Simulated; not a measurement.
# Ba2Zn2Se2I2, PBE: a self-consistent calculation at fixed positions

Program: an electronic-structure code (development build), plane waves with its own PAW datasets. The cell is a known structure type with other elements put in, at an estimated volume. It was generated, and needn't be a real material.

## Input

Lengths are in Å, energies in eV and positions fractional. Keys for the starting density, mixing and convergence are left out.

```yaml
crystal:
  lattice:
    - [4.523709, 0.0, 0.0]
    - [2.261855, -7.338425, 0.0]
    - [0.0, 0.0, -6.98498]
  atoms:
    - { symbol: Ba, position: [0.39205, 0.2159, 0.75] }
    - { symbol: Ba, position: [0.60795, 0.7841, 0.25] }
    - { symbol: Zn, position: [0.09778, 0.80444, 0.75] }
    - { symbol: Zn, position: [0.90222, 0.19556, 0.25] }
    - { symbol: Se, position: [0.69394, 0.61212, 0.75] }
    - { symbol: Se, position: [0.30606, 0.38788, 0.25] }
    - { symbol: I, position: [0.0, 0.0, 0.0] }
    - { symbol: I, position: [0.0, 0.0, 0.5] }
kpoints:
  mp_grid: { grid: [4, 3, 3], shift: [0.5, 0.0, 0.0] }
magnetization:
  spin_polarized: false
scf:
  occupations: { method: fermi_dirac, width: 0.0251 }
  lower_state_search: "off"
hamiltonian:
  pseudopotentials: { kind: paw }
  xc: pbe
basis:
  ecutwfc: 420
```

## Result

- Free energy: -44502.8320 eV per cell, -5562.8540 eV per atom (its zero depends on the PAW datasets)
- Energy extrapolated to zero smearing: -44502.8272 eV per cell
- Valence electrons: 110
- k-points at the start of the run: 12
- Spin: not polarised

Electrons near each atom are the smooth valence density's integral over a sphere (radii in Å: Ba 1.40, Zn 1.40, Se 1.40, I 1.40). The spheres may overlap, only waves up to 11 Å⁻¹ are summed, and the values aren't ionic charges.

| Atom | Electrons |
|---|---|
| Ba 1 | 7.41 |
| Ba 2 | 7.41 |
| Zn 3 | 11.83 |
| Zn 4 | 11.83 |
| Se 5 | 14.93 |
| Se 6 | 14.93 |
| I 7 | 15.52 |
| I 8 | 15.52 |

Long-wave Fourier components of the smooth valence density, as its integral over the cell times exp(-iG·r), in electrons:

| h k l | d, Å | Re | Im |
|---|---|---|---|
| 0 1 0 | 7.338 | 18.6 | 0.00 |
| 0 1 1 | 5.059 | -24.8 | 0.00 |
| 0 1 -1 | 5.059 | 24.8 | 0.00 |
| 1 0 0 | 4.323 | 24.1 | 0.00 |
| 1 1 0 | 4.323 | 24.1 | 0.00 |
| 1 0 1 | 3.676 | -6.61 | 0.00 |
| 1 0 -1 | 3.676 | 6.61 | 0.00 |
| 1 1 1 | 3.676 | 6.61 | 0.00 |
| 1 1 -1 | 3.676 | -6.61 | 0.00 |
| 0 2 0 | 3.669 | 4.65 | 0.00 |
| 0 0 2 | 3.493 | -27.9 | 0.00 |
| 1 -1 0 | 3.321 | 41.0 | 0.00 |
| 1 2 0 | 3.321 | 41.0 | 0.00 |
| 0 2 1 | 3.248 | 14.9 | 0.00 |

This state isn't known to be the ground state.
